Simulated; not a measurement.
# O6Pb2TeMg, a composed functional: a self-consistent calculation at fixed positions

Program: an electronic-structure code (development build), plane waves with its own PAW datasets. The cell is a crystal's, with a point defect. It was generated, and needn't be a real material.

## Input

Lengths are in Å, energies in eV and positions fractional. Keys for the starting density, mixing and convergence are left out.

```yaml
crystal:
  lattice:
    - [0.059326, 4.032248, 3.860942]
    - [3.919401, 0.11422, 3.806048]
    - [4.097901, 4.155854, -0.06428]
  atoms:
    - { symbol: O, position: [0.748714, 0.258825, 0.240871] }
    - { symbol: O, position: [0.260906, 0.725909, 0.261241] }
    - { symbol: O, position: [0.264971, 0.755409, 0.703608] }
    - { symbol: O, position: [0.73663, 0.283705, 0.716185] }
    - { symbol: O, position: [0.229456, 0.270979, 0.743534] }
    - { symbol: O, position: [0.758988, 0.759176, 0.237385] }
    - { symbol: Pb, position: [0.213305, 0.261639, 0.248837] }
    - { symbol: Te, position: [0.790795, 0.747878, 0.736172] }
    - { symbol: Pb, position: [0.504057, 0.513153, 0.465413] }
    - { symbol: Mg, position: [0.031458, 0.988229, 0.959636] }
kpoints:
  mp_grid: { grid: [4, 4, 4], shift: [0.5, 0.5, 0.0] }
magnetization:
  spin_polarized: false
scf:
  occupations: { method: cold, width: 0.0386 }
  lower_state_search: "off"
hamiltonian:
  pseudopotentials: { kind: paw }
  xc: { exchange: { rpbe: 0.11, pbe: 0.89 }, correlation: vwn5 }
total_charge: -1
basis:
  ecutwfc: 420
```

## Result

- Free energy: -36419.4123 eV per cell, -3641.9412 eV per atom (its zero depends on the PAW datasets)
- Energy extrapolated to zero smearing: -36419.4122 eV per cell
- Valence electrons: 91
- k-points at the start of the run: 32
- Spin: not polarised

Electrons near each atom are the smooth valence density's integral over a sphere (radii in Å: O 0.95, Pb 1.40, Te 1.40, Mg 1.40). The spheres may overlap, only waves up to 11 Å⁻¹ are summed, and the values aren't ionic charges.

| Atom | Electrons |
|---|---|
| O 1 | 5.79 |
| O 2 | 5.88 |
| O 3 | 5.83 |
| O 4 | 5.76 |
| O 5 | 5.79 |
| O 6 | 5.82 |
| Pb 7 | 11.89 |
| Te 8 | 13.74 |
| Pb 9 | 13.84 |
| Mg 10 | 10.12 |

Long-wave Fourier components of the smooth valence density, as its integral over the cell times exp(-iG·r), in electrons:

| h k l | d, Å | Re | Im |
|---|---|---|---|
| 0 0 1 | 4.709 | -5.56 | 1.37 |
| 1 1 1 | 4.606 | -6.31 | -2.01 |
| 1 0 0 | 4.524 | 2.97 | 0.50 |
| 0 1 0 | 4.438 | -5.11 | 3.43 |
| 1 0 1 | 4.032 | 7.45 | 3.50 |
| 0 1 1 | 3.972 | 6.80 | 2.02 |
| 1 1 0 | 3.864 | 7.30 | -1.25 |
| 1 1 2 | 2.917 | 21.2 | 2.82 |
| 1 0 -1 | 2.813 | 19.6 | -4.60 |
| 0 1 -1 | 2.791 | 20.6 | -4.20 |
| 2 1 1 | 2.788 | 19.6 | -1.16 |
| 1 -1 0 | 2.749 | 19.8 | -0.94 |
| 1 2 1 | 2.729 | 20.1 | 1.57 |
| 1 0 2 | 2.466 | -0.51 | -2.39 |

This state isn't known to be the ground state.
